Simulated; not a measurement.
# SnCuHo, PBE: a self-consistent calculation at fixed positions

Program: an electronic-structure code (development build), plane waves with its own PAW datasets. The cell is a known structure type with other elements put in, at an estimated volume. It was generated, and needn't be a real material.

## Input

Lengths are in Å, energies in eV and positions fractional. Keys for the starting density, mixing and convergence are left out.

```yaml
crystal:
  lattice:
    - [0.0, 3.148572, 3.148572]
    - [3.148572, 0.0, 3.148572]
    - [3.148572, 3.148572, 0.0]
  atoms:
    - { symbol: Sn, position: [0.0, 0.0, 0.0] }
    - { symbol: Cu, position: [0.25, 0.25, 0.25] }
    - { symbol: Ho, position: [0.5, 0.5, 0.5] }
kpoints:
  mp_grid: { grid: [5, 5, 5], shift: [0.0, 0.0, 0.0] }
magnetization:
  spin_polarized: false
scf:
  occupations: { method: fermi_dirac }
  lower_state_search: "off"
hamiltonian:
  pseudopotentials: { kind: paw }
  xc: pbe
basis:
  ecutwfc: 420
```

## Result

- Free energy: -23967.6211 eV per cell, -7989.2070 eV per atom (its zero depends on the PAW datasets)
- Energy extrapolated to zero smearing: -23967.2743 eV per cell
- Valence electrons: 54
- k-points at the start of the run: 10
- Spin: not polarised

Electrons near each atom are the smooth valence density's integral over a sphere (radii in Å: Sn 1.40, Cu 1.40, Ho 1.40). The spheres may overlap, only waves up to 11 Å⁻¹ are summed, and the values aren't ionic charges.

| Atom | Electrons |
|---|---|
| Sn 1 | 12.46 |
| Cu 2 | 18.81 |
| Ho 3 | 19.10 |

Long-wave Fourier components of the smooth valence density, as the integral over the cell of the density times exp(-iG·r), in electrons:

| h k l | d, Å | Re | Im |
|---|---|---|---|
| 0 0 1 | 3.636 | -5.75 | -15.7 |
| 0 1 0 | 3.636 | -5.75 | -15.7 |
| 1 0 0 | 3.636 | -5.75 | -15.7 |
| 1 1 1 | 3.636 | -5.75 | 15.7 |
| 0 1 1 | 3.149 | 7.63 | 0.00 |
| 1 0 1 | 3.149 | 7.63 | 0.00 |
| 1 1 0 | 3.149 | 7.63 | 0.00 |
| 0 1 -1 | 2.226 | 28.8 | 0.00 |
| 1 0 -1 | 2.226 | 28.8 | 0.00 |
| 1 1 2 | 2.226 | 28.8 | 0.00 |
| 1 -1 0 | 2.226 | 28.8 | 0.00 |
| 1 2 1 | 2.226 | 28.8 | 0.00 |
| 2 1 1 | 2.226 | 28.8 | 0.00 |
| 0 1 2 | 1.899 | -4.01 | 10.8 |

This state isn't known to be the ground state. Spin polarisation was switched off, and a magnetic state may lie much lower.
